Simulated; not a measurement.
# MoF2, B3LYP: a self-consistent calculation at fixed positions

Program: an electronic-structure code (development build), plane waves with its own PAW datasets. The system is an isolated atom, molecule or cluster in a periodic box.

## Input

Lengths are in Å, energies in eV and positions fractional. Keys for the starting density, mixing and convergence are left out.

```yaml
crystal:
  lattice:
    - [14.174375, 0.0, 0.0]
    - [0.0, 12.109379, 0.0]
    - [0.0, 0.0, 11.05939]
  atoms:
    - { symbol: Mo, position: [0.497895521, 0.502066632, 0.500106796] }
    - { symbol: F, position: [0.365132234, 0.427397767, 0.467975289] }
    - { symbol: F, position: [0.634867766, 0.572602233, 0.532024711] }
kpoints:
  mp_grid: { grid: [1, 1, 1], shift: [0, 0, 0] }
magnetization:
  spin_polarized: false
scf:
  occupations: { method: fermi_dirac, width: 0.018 }
hamiltonian:
  pseudopotentials: { kind: paw }
  xc: b3lyp
basis:
  ecutwfc: 420
```

## Result

- Free energy: -6583.3591 eV per cell, -2194.4530 eV per atom (its zero depends on the PAW datasets)
- Valence electrons: 28
- k-points at the start of the run: 1
- Spin: not polarised

Electrons near each atom are the smooth valence density's integral over a sphere (radii in Å: Mo 1.40, F 0.96). The spheres may overlap, only waves up to 11 Å⁻¹ are summed, and the values aren't ionic charges.

| Atom | Electrons |
|---|---|
| Mo 1 | 12.08 |
| F 2 | 6.63 |
| F 3 | 6.62 |

Long-wave Fourier components of the smooth valence density, as its integral over the cell times exp(-iG·r), in electrons:

| h k l | d, Å | Re | Im |
|---|---|---|---|
| 1 0 0 | 14.174 | -22.5 | -0.16 |
| 0 1 0 | 12.109 | -25.7 | 0.17 |
| 0 0 1 | 11.059 | -26.7 | 0.01 |
| 1 1 0 | 9.207 | 16.2 | -0.01 |
| 1 -1 0 | 9.207 | 25.6 | 0.32 |
| 1 0 1 | 8.719 | 19.4 | 0.14 |
| 1 0 -1 | 8.719 | 23.6 | 0.16 |
| 0 1 1 | 8.166 | 23.4 | -0.17 |
| 0 1 -1 | 8.166 | 25.8 | -0.15 |
| 2 0 0 | 7.087 | 10.1 | 0.30 |
| 1 1 1 | 7.076 | -12.8 | 0.02 |
| 1 1 -1 | 7.076 | -18.1 | 0.00 |
| 1 -1 1 | 7.076 | -23.4 | -0.30 |
| 1 -1 -1 | 7.076 | -25.5 | -0.32 |

A later search on this cell and these settings reached a state 100 meV per atom lower, so the state above isn't the ground state.
